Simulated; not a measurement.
# Sn7O16, PBE +U: a self-consistent calculation at fixed positions

Program: an electronic-structure code (development build), plane waves with its own PAW datasets. The cell is a crystal's, with a point defect. It was generated, and needn't be a real material.

## Input

Lengths are in Å, energies in eV and positions fractional. Keys for the starting density, mixing and convergence are left out.

```yaml
crystal:
  lattice:
    - [4.73692541, 4.73692541, 0.0]
    - [-4.73692541, 4.73692541, 0.0]
    - [0.0, 0.0, 6.25274154]
  atoms:
    - { symbol: Sn, position: [0.0, 0.0, 0.5] }
    - { symbol: Sn, position: [0.5, 0.5, 0.0] }
    - { symbol: Sn, position: [0.5, 0.5, 0.5] }
    - { symbol: Sn, position: [0.5, 0.0, 0.25] }
    - { symbol: Sn, position: [0.5, 0.0, 0.75] }
    - { symbol: Sn, position: [0.0, 0.509314245, 0.249453121] }
    - { symbol: Sn, position: [0.0, 0.490685755, 0.750546879] }
    - { symbol: O, position: [0.324799871, 0.0, 0.0] }
    - { symbol: O, position: [0.304, 0.0, 0.5] }
    - { symbol: O, position: [0.804, 0.5, 0.0] }
    - { symbol: O, position: [0.804, 0.5, 0.5] }
    - { symbol: O, position: [0.675200129, 0.0, 0.0] }
    - { symbol: O, position: [0.696, 0.0, 0.5] }
    - { symbol: O, position: [0.196, 0.5, 0.0] }
    - { symbol: O, position: [0.196, 0.5, 0.5] }
    - { symbol: O, position: [0.5, 0.696, 0.25] }
    - { symbol: O, position: [0.5, 0.696, 0.75] }
    - { symbol: O, position: [0.0, 0.209377912, 0.267063663], spin: 1.0 }
    - { symbol: O, position: [0.0, 0.209377912, 0.732936337] }
    - { symbol: O, position: [0.5, 0.304, 0.25] }
    - { symbol: O, position: [0.5, 0.304, 0.75] }
    - { symbol: O, position: [0.0, 0.790622088, 0.267063663] }
    - { symbol: O, position: [0.0, 0.790622088, 0.732936337], spin: 1.0 }
kpoints:
  mp_grid: { grid: [3, 3, 3], shift: [0.5, 0.5, 0.5] }
magnetization:
  spin_polarized: true
scf:
  occupations: { method: fermi_dirac }
hamiltonian:
  pseudopotentials: { kind: paw }
  xc: pbe
  hubbard:
    projectors: all-electron-ortho-atomic
    sites: [{ species: O, l: p, u_eff: 5.04 }]
basis:
  ecutwfc: 420
total_charge: -2
```

## Result

- Free energy: -51189.7673 eV per cell, -2225.6421 eV per atom (its zero depends on the PAW datasets)
- Energy extrapolated to zero smearing: -51189.7244 eV per cell
- Valence electrons: 196
- k-points at the start of the run: 10
- Spin: collinear
- Total spin moment of the cell: about 2.0 μB

Electrons near each atom are the smooth valence density's integral over a sphere (radii in Å: Sn 1.40, O 0.95). The spheres may overlap, only waves up to 11 Å⁻¹ are summed, and the values aren't ionic charges. The spin moments are the program's own, from other spheres that don't overlap.

| Atom | Electrons | Spin moment, μB |
|---|---|---|
| Sn 1 | 12.84 | 0.00 |
| Sn 2 | 12.81 | 0.00 |
| Sn 3 | 12.83 | 0.00 |
| Sn 4 | 13.02 | 0.00 |
| Sn 5 | 13.02 | 0.00 |
| Sn 6 | 13.05 | 0.00 |
| Sn 7 | 13.05 | 0.00 |
| O 8 | 5.73 | 0.45 |
| O 9 | 5.89 | 0.00 |
| O 10 | 5.89 | 0.00 |
| O 11 | 5.90 | 0.01 |
| O 12 | 5.73 | 0.45 |
| O 13 | 5.89 | 0.00 |
| O 14 | 5.89 | 0.00 |
| O 15 | 5.90 | 0.01 |
| O 16 | 5.89 | -0.01 |
| O 17 | 5.89 | -0.01 |
| O 18 | 5.69 | 0.39 |
| O 19 | 5.84 | 0.10 |
| O 20 | 5.89 | -0.01 |
| O 21 | 5.89 | -0.01 |
| O 22 | 5.84 | 0.10 |
| O 23 | 5.69 | 0.39 |

Long-wave Fourier components of the smooth valence density, as its integral over the cell times exp(-iG·r), in electrons:

| h k l | d, Å | Re | Im |
|---|---|---|---|
| 0 1 0 | 6.699 | -13.8 | 0.00 |
| 1 0 0 | 6.699 | -13.0 | 0.00 |
| 0 0 1 | 6.253 | -14.1 | 0.00 |
| 1 1 0 | 4.737 | -13.5 | 0.00 |
| 1 -1 0 | 4.737 | -13.5 | 0.00 |
| 0 1 1 | 4.571 | -9.66 | 0.00 |
| 0 1 -1 | 4.571 | -12.4 | 0.00 |
| 1 0 1 | 4.571 | -13.9 | 0.00 |
| 1 0 -1 | 4.571 | -13.9 | 0.00 |
| 1 1 1 | 3.776 | -9.86 | 0.00 |
| 1 1 -1 | 3.776 | -12.4 | 0.00 |
| 1 -1 1 | 3.776 | -12.4 | 0.00 |
| 1 -1 -1 | 3.776 | -9.86 | 0.00 |
| 0 2 0 | 3.349 | 67.1 | 0.00 |

A later search on this cell and these settings reached a lower state, so the state above isn't the ground state.
